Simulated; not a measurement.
# Cu2Bi4S8K2, r2SCAN: a self-consistent calculation at fixed positions

Program: an electronic-structure code (development build), plane waves with its own PAW datasets. The cell is strained, with displaced atoms. It was generated, and needn't be a real material.

## Input

Lengths are in Å, energies in eV and positions fractional. Keys for the starting density, mixing and convergence are left out.

```yaml
crystal:
  lattice:
    - [4.003006, -0.002514, 0.000179]
    - [2.005801, -6.846996, 0.011024]
    - [-0.000635, 0.022646, -14.193776]
  atoms:
    - { symbol: Cu, position: [0.151615, 0.697693, 0.520089] }
    - { symbol: Cu, position: [0.858951, 0.295698, 0.019056] }
    - { symbol: Bi, position: [0.393996, 0.229905, 0.824467] }
    - { symbol: Bi, position: [0.614566, 0.768747, 0.323449] }
    - { symbol: S, position: [0.258032, 0.494657, 0.369292] }
    - { symbol: S, position: [0.754719, 0.507239, 0.870407] }
    - { symbol: S, position: [0.26157, 0.469829, 0.639382] }
    - { symbol: S, position: [0.724222, 0.539536, 0.13455] }
    - { symbol: Bi, position: [0.647758, 0.698378, 0.704131] }
    - { symbol: Bi, position: [0.359873, 0.306396, 0.208024] }
    - { symbol: S, position: [0.011636, 0.966132, 0.774212] }
    - { symbol: S, position: [0.978841, 0.036419, 0.277673] }
    - { symbol: K, position: [0.098883, 0.778772, 0.995312] }
    - { symbol: K, position: [0.875517, 0.227726, 0.494735] }
    - { symbol: S, position: [0.437983, 0.134522, 0.999182] }
    - { symbol: S, position: [0.561915, 0.859681, 0.499215] }
kpoints:
  mp_grid: { grid: [5, 3, 2], shift: [0.0, 0.0, 0.0] }
magnetization:
  spin_polarized: false
scf:
  occupations: { method: fermi_dirac }
  lower_state_search: "off"
hamiltonian:
  pseudopotentials: { kind: paw }
  xc: r2scan
basis:
  ecutwfc: 500
```

## Result

- Free energy: -73248.3990 eV per cell, -4578.0249 eV per atom (its zero depends on the PAW datasets)
- Energy extrapolated to zero smearing: -73248.3975 eV per cell
- Valence electrons: 164
- k-points at the start of the run: 16
- Spin: not polarised

Electrons near each atom are the smooth valence density's integral over a sphere (radii in Å: Cu 1.40, Bi 1.40, S 1.32, K 1.40). The spheres may overlap, only waves up to 11 Å⁻¹ are summed, and the values aren't ionic charges.

| Atom | Electrons |
|---|---|
| Cu 1 | 18.67 |
| Cu 2 | 18.64 |
| Bi 3 | 12.65 |
| Bi 4 | 12.65 |
| S 5 | 5.36 |
| S 6 | 5.33 |
| S 7 | 5.37 |
| S 8 | 5.33 |
| Bi 9 | 12.65 |
| Bi 10 | 12.63 |
| S 11 | 5.30 |
| S 12 | 5.30 |
| K 13 | 7.84 |
| K 14 | 7.84 |
| S 15 | 5.44 |
| S 16 | 5.44 |

Long-wave Fourier components of the smooth valence density, as its integral over the cell times exp(-iG·r), in electrons:

| h k l | d, Å | Re | Im |
|---|---|---|---|
| 0 0 1 | 14.194 | -0.19 | 0.07 |
| 0 0 2 | 7.097 | 11.2 | 2.99 |
| 0 1 0 | 6.846 | -17.3 | 0.28 |
| 0 1 -1 | 6.174 | 6.84 | -41.8 |
| 0 1 1 | 6.158 | -4.88 | -41.3 |
| 0 1 -2 | 4.935 | -4.64 | -11.4 |
| 0 1 2 | 4.919 | -2.53 | 11.3 |
| 0 0 3 | 4.731 | 1.15 | 0.63 |
| 0 1 -3 | 3.898 | 1.83 | 8.77 |
| 0 1 3 | 3.886 | -0.20 | 7.52 |
| 1 1 0 | 3.844 | 2.90 | 1.09 |
| 1 0 0 | 3.841 | 1.32 | 0.96 |
| 1 1 -1 | 3.711 | 0.04 | -13.3 |
| 1 1 1 | 3.709 | -1.43 | -14.4 |

This state isn't known to be the ground state.
